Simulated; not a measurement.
# InSiTe3, r2SCAN: a self-consistent calculation at fixed positions

Program: an electronic-structure code (development build), plane waves with its own PAW datasets. The cell is a known structure type with other elements put in, at an estimated volume, with no exact symmetry. It was generated, and needn't be a real material.

## Input

Lengths are in Å, energies in eV and positions fractional. Keys for the starting density, mixing and convergence are left out.

```yaml
crystal:
  lattice:
    - [3.55347958, 6.15335515, 0.00199595]
    - [-3.49194334, 6.11782645, 0.0257637]
    - [-0.02396644, 0.01616127, 7.15205717]
  atoms:
    - { symbol: In, position: [0.292711, 0.342682, 0.536046] }
    - { symbol: Si, position: [0.979082, 0.994856, 0.358449] }
    - { symbol: Te, position: [0.018048, 0.636421, 0.229504] }
    - { symbol: Te, position: [0.381746, 0.941518, 0.235502] }
    - { symbol: Te, position: [0.647376, 0.355803, 0.212259] }
kpoints:
  mp_grid: { grid: [3, 3, 3], shift: [0.0, 0.0, 0.0] }
magnetization:
  spin_polarized: false
scf:
  occupations: { method: fermi_dirac }
  lower_state_search: "off"
hamiltonian:
  pseudopotentials: { kind: paw }
  xc: r2scan
basis:
  ecutwfc: 500
```

## Result

- Free energy: -27232.9327 eV per cell, -5446.5865 eV per atom (its zero depends on the PAW datasets)
- Energy extrapolated to zero smearing: -27232.8348 eV per cell
- Valence electrons: 65
- k-points at the start of the run: 14
- Spin: not polarised

Electrons near each atom are the smooth valence density's integral over a sphere (radii in Å: In 1.40, Si 1.40, Te 1.40). The spheres may overlap, only waves up to 11 Å⁻¹ are summed, and the values aren't ionic charges.

| Atom | Electrons |
|---|---|
| In 1 | 11.25 |
| Si 2 | 2.91 |
| Te 3 | 14.03 |
| Te 4 | 13.91 |
| Te 5 | 13.94 |

Long-wave Fourier components of the smooth valence density, as the integral over the cell of the density times exp(-iG·r), in electrons:

| h k l | d, Å | Re | Im |
|---|---|---|---|
| 0 0 1 | 7.152 | -6.61 | -42.2 |
| 1 0 0 | 6.136 | -4.92 | -10.2 |
| 1 1 0 | 6.135 | -4.63 | 7.48 |
| 0 1 0 | 6.083 | -7.85 | -4.60 |
| 1 1 1 | 4.667 | 4.05 | -10.1 |
| 1 0 -1 | 4.665 | -1.99 | 8.78 |
| 0 1 1 | 4.652 | 8.44 | 8.36 |
| 1 0 1 | 4.649 | 2.58 | 12.3 |
| 1 1 -1 | 4.646 | 9.15 | -4.43 |
| 0 1 -1 | 4.615 | -3.98 | 6.27 |
| 0 0 2 | 3.576 | -23.0 | -11.7 |
| 2 1 0 | 3.553 | -5.04 | 32.6 |
| 1 -1 0 | 3.522 | -10.9 | -18.7 |
| 1 2 0 | 3.522 | -0.49 | -27.7 |

This state isn't known to be the ground state.
